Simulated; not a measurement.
# Tl2, r2SCAN: a self-consistent calculation at fixed positions

Program: an electronic-structure code (development build), plane waves with its own PAW datasets. The cell is a known structure type with other elements put in, at an estimated volume. It was generated, and needn't be a real material.

## Input

Lengths are in Å, energies in eV and positions fractional. Keys for the starting density, mixing and convergence are left out.

```yaml
crystal:
  lattice:
    - [3.29464947, 2.9790739, 0.01584453]
    - [3.30129027, -2.98631869, 0.04709859]
    - [1.10525494, 0.01458356, -3.0394441]
  atoms:
    - { symbol: Tl, position: [0.247092, 0.290281, 0.813473] }
    - { symbol: Tl, position: [0.676119, 0.697905, 0.255976] }
kpoints:
  mp_grid: { grid: [4, 4, 6], shift: [0.5, 0.0, 0.0] }
magnetization:
  spin_polarized: false
scf:
  occupations: { method: fermi_dirac, width: 0.0306 }
  lower_state_search: "off"
hamiltonian:
  pseudopotentials: { kind: paw }
  xc: r2scan
basis:
  ecutwfc: 500
```

## Result

- Free energy: -22916.7035 eV per cell, -11458.3517 eV per atom (its zero depends on the PAW datasets)
- Energy extrapolated to zero smearing: -22916.7020 eV per cell
- Valence electrons: 26
- k-points at the start of the run: 48
- Spin: not polarised

Electrons near each atom are the smooth valence density's integral over a sphere (radii in Å: Tl 1.40). The spheres may overlap, only waves up to 11 Å⁻¹ are summed, and the values aren't ionic charges.

| Atom | Electrons |
|---|---|
| Tl 1 | 11.32 |
| Tl 2 | 11.32 |

Long-wave Fourier components of the smooth valence density, as its integral over the cell times exp(-iG·r), in electrons:

| h k l | d, Å | Re | Im |
|---|---|---|---|
| 0 1 0 | 4.317 | -5.32 | -0.20 |
| 1 0 0 | 4.293 | -3.98 | -0.98 |
| 1 1 0 | 3.110 | -12.0 | -3.43 |
| 0 0 1 | 3.050 | 2.45 | -0.54 |
| 1 -1 0 | 2.983 | 13.4 | 2.78 |
| 1 0 1 | 2.822 | 11.8 | 0.27 |
| 0 1 1 | 2.804 | 11.2 | -2.05 |
| 1 1 1 | 2.666 | -7.69 | -0.46 |
| 0 1 -1 | 2.264 | -9.08 | -2.37 |
| 1 0 -1 | 2.247 | -8.35 | -4.13 |
| 0 2 0 | 2.159 | -7.32 | -0.55 |
| 2 0 0 | 2.147 | -6.94 | -3.64 |
| 1 -1 1 | 2.143 | 0.95 | -0.01 |
| 1 -1 -1 | 2.121 | 1.87 | 0.84 |

This state isn't known to be the ground state.
